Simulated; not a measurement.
# TbIr3Pb2, PBE +U: a self-consistent calculation at fixed positions

Program: an electronic-structure code (development build), plane waves with its own PAW datasets. The cell is a known structure type with other elements put in, then strained and with its atoms displaced. It was generated, and needn't be a real material.

## Input

Lengths are in Å, energies in eV and positions fractional. Keys for the starting density, mixing and convergence are left out.

```yaml
crystal:
  lattice:
    - [6.468077, 0.032832, -0.041707]
    - [-3.205605, 5.415945, 0.123429]
    - [-0.022846, 0.06488, 3.488547]
  atoms:
    - { symbol: Tb, position: [0.004444, 0.977417, 0.987694], spin: 6.0 }
    - { symbol: Ir, position: [0.519143, 0.982043, 0.494372], spin: -1.0 }
    - { symbol: Ir, position: [0.518274, 0.514846, 0.502418], spin: 1.0 }
    - { symbol: Ir, position: [0.990586, 0.506124, 0.486897], spin: -1.0 }
    - { symbol: Pb, position: [0.356143, 0.676553, 0.017776], spin: 0.0 }
    - { symbol: Pb, position: [0.683726, 0.334912, 0.974635], spin: 0.0 }
kpoints:
  mp_grid: { grid: [3, 4, 5], shift: [0.5, 0.5, 0.0] }
magnetization:
  spin_polarized: true
scf:
  occupations: { method: cold, width: 0.0118 }
hamiltonian:
  pseudopotentials: { kind: paw }
  xc: pbe
  hubbard:
    projectors: all-electron-ortho-atomic
    sites:
      - { species: Ir, l: d, u_eff: 0.85 }
      - { species: Tb, l: f, u_eff: 5.54 }
basis:
  ecutwfc: 420
```

## Result

- Free energy: -69554.7044 eV per cell, -11592.4507 eV per atom (its zero depends on the PAW datasets)
- Energy extrapolated to zero smearing: -69554.7044 eV per cell
- Valence electrons: 98
- k-points at the start of the run: 30
- Spin: collinear
- Total spin moment of the cell: about 6.5 μB

Electrons near each atom are the smooth valence density's integral over a sphere (radii in Å: Tb 1.40, Ir 1.40, Pb 1.40). The spheres may overlap, only waves up to 11 Å⁻¹ are summed, and the values aren't ionic charges. The spin moments are the program's own, from other spheres that don't overlap.

| Atom | Electrons | Spin moment, μB |
|---|---|---|
| Tb 1 | 16.48 | 6.23 |
| Ir 2 | 16.35 | 0.01 |
| Ir 3 | 16.25 | 0.01 |
| Ir 4 | 16.23 | 0.01 |
| Pb 5 | 12.84 | 0.00 |
| Pb 6 | 12.77 | 0.00 |

Long-wave Fourier components of the smooth valence density, as its integral over the cell times exp(-iG·r), in electrons:

| h k l | d, Å | Re | Im |
|---|---|---|---|
| 1 0 0 | 5.583 | -10.1 | 5.31 |
| 1 -1 0 | 5.531 | -9.88 | -0.04 |
| 0 1 0 | 5.429 | -9.58 | 6.15 |
| 0 0 1 | 3.486 | -4.60 | 0.21 |
| 2 -1 0 | 3.234 | 16.2 | -9.75 |
| 1 1 0 | 3.173 | 16.5 | -3.47 |
| 1 -2 0 | 3.144 | 16.8 | -0.23 |
| 1 -1 -1 | 2.991 | 11.4 | -4.19 |
| 0 1 1 | 2.985 | 15.7 | 0.41 |
| 1 0 1 | 2.968 | 11.9 | -2.04 |
| 1 0 -1 | 2.947 | 15.0 | -2.58 |
| 1 -1 1 | 2.910 | 14.8 | -0.47 |
| 0 1 -1 | 2.885 | 12.0 | -1.45 |
| 2 0 0 | 2.791 | 31.8 | -2.13 |

This state isn't known to be the ground state. An open f shell has many self-consistent states, and a run often ends in a higher one.
